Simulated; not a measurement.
# H6Br6Rh9Mn3, a composed functional: a self-consistent calculation at fixed positions

Program: an electronic-structure code (development build), plane waves with its own PAW datasets. The cell is a stack of two films. It was generated, and needn't be a real material.

## Input

Lengths are in Å, energies in eV and positions fractional. Keys for the starting density, mixing and convergence are left out.

```yaml
crystal:
  lattice:
    - [4.068672, -0.00559, 0.010712]
    - [-0.007781, 5.70869, 0.033038]
    - [0.057523, 0.127462, 21.717305]
  atoms:
    - { symbol: H, position: [0.771926, 0.870339, 0.117916] }
    - { symbol: H, position: [0.902467, 0.870771, 0.323519] }
    - { symbol: H, position: [0.011839, 0.87054, 0.526542] }
    - { symbol: H, position: [0.913857, 0.373284, 0.085377] }
    - { symbol: H, position: [0.023961, 0.371707, 0.292672] }
    - { symbol: H, position: [0.147988, 0.369636, 0.494942] }
    - { symbol: Br, position: [0.63251, 0.045339, 0.152348] }
    - { symbol: Br, position: [0.73886, 0.046153, 0.357897] }
    - { symbol: Br, position: [0.865528, 0.047862, 0.561539] }
    - { symbol: Br, position: [0.061844, 0.545096, 0.051533] }
    - { symbol: Br, position: [0.180889, 0.5447, 0.257251] }
    - { symbol: Br, position: [0.303301, 0.546399, 0.461571] }
    - { symbol: Rh, position: [0.261028, 0.860015, 0.716304], spin: 1.0 }
    - { symbol: Rh, position: [0.2726, 0.362804, 0.834719], spin: 1.0 }
    - { symbol: Rh, position: [0.270749, 0.869784, 0.953777], spin: 1.0 }
    - { symbol: Rh, position: [0.270481, 0.359162, 0.717829], spin: 1.0 }
    - { symbol: Rh, position: [0.276641, 0.861716, 0.834578], spin: 1.0 }
    - { symbol: Rh, position: [0.278172, 0.355563, 0.954142], spin: 1.0 }
    - { symbol: Rh, position: [0.768797, 0.110327, 0.657196], spin: 1.0 }
    - { symbol: Rh, position: [0.764037, 0.611713, 0.775207], spin: 1.0 }
    - { symbol: Rh, position: [0.773781, 0.120213, 0.894679], spin: 1.0 }
    - { symbol: Mn, position: [0.768431, 0.614563, 0.658509], spin: 4.5 }
    - { symbol: Mn, position: [0.775653, 0.109018, 0.775635], spin: 4.5 }
    - { symbol: Mn, position: [0.774576, 0.613237, 0.89525], spin: 4.5 }
kpoints:
  mp_grid: { grid: [5, 3, 1], shift: [0.5, 0.0, 0.0] }
magnetization:
  spin_polarized: true
scf:
  occupations: { method: fermi_dirac }
hamiltonian:
  pseudopotentials: { kind: paw }
  xc: { exchange: slater, correlation: pbe }
basis:
  ecutwfc: 420
```

## Result

- Free energy: -83504.4435 eV per cell, -3479.3518 eV per atom (its zero depends on the PAW datasets)
- Energy extrapolated to zero smearing: -83504.1310 eV per cell
- Valence electrons: 246
- k-points at the start of the run: 8
- Spin: collinear

Electrons near each atom are the smooth valence density's integral over a sphere (radii in Å: H 0.66, Br 1.40, Rh 1.40, Mn 1.40). The spheres may overlap, only waves up to 11 Å⁻¹ are summed, and the values aren't ionic charges. The spin moments are the program's own, from other spheres that don't overlap.

| Atom | Electrons | Spin moment, μB |
|---|---|---|
| H 1 | 0.71 | 0.00 |
| H 2 | 0.67 | 0.00 |
| H 3 | 0.70 | -0.01 |
| H 4 | 0.74 | 0.00 |
| H 5 | 0.69 | 0.00 |
| H 6 | 0.70 | 0.00 |
| Br 7 | 6.20 | 0.00 |
| Br 8 | 6.16 | 0.00 |
| Br 9 | 6.58 | 0.00 |
| Br 10 | 6.29 | 0.00 |
| Br 11 | 6.18 | 0.00 |
| Br 12 | 6.19 | 0.00 |
| Rh 13 | 16.13 | -0.04 |
| Rh 14 | 16.21 | -0.10 |
| Rh 15 | 15.99 | -0.16 |
| Rh 16 | 16.13 | 0.01 |
| Rh 17 | 16.18 | -0.07 |
| Rh 18 | 16.07 | -0.15 |
| Rh 19 | 16.41 | 0.03 |
| Rh 20 | 16.20 | -0.09 |
| Rh 21 | 16.09 | -0.07 |
| Mn 22 | 14.02 | -3.86 |
| Mn 23 | 14.34 | 3.30 |
| Mn 24 | 14.17 | 3.53 |

Long-wave Fourier components of the smooth valence density, as its integral over the cell times exp(-iG·r), in electrons:

| h k l | d, Å | Re | Im |
|---|---|---|---|
| 0 0 1 | 21.716 | 46.9 | 127 |
| 0 0 2 | 10.858 | -45.9 | 39.3 |
| 0 0 3 | 7.239 | 7.12 | 2.76 |
| 0 1 0 | 5.708 | 2.09 | -2.05 |
| 0 1 1 | 5.537 | -3.37 | 2.44 |
| 0 1 -1 | 5.505 | -5.37 | -2.85 |
| 0 0 4 | 5.429 | -3.56 | 32.3 |
| 0 1 2 | 5.077 | -1.16 | -4.94 |
| 0 1 -2 | 5.029 | -1.29 | 2.49 |
| 0 1 3 | 4.508 | 3.48 | 5.26 |
| 0 1 -3 | 4.457 | -3.40 | -5.89 |
| 0 0 5 | 4.343 | -24.2 | 6.34 |
| 1 0 0 | 4.069 | 6.17 | -1.16 |
| 1 0 1 | 4.003 | -8.77 | -21.9 |

This state isn't known to be the ground state.
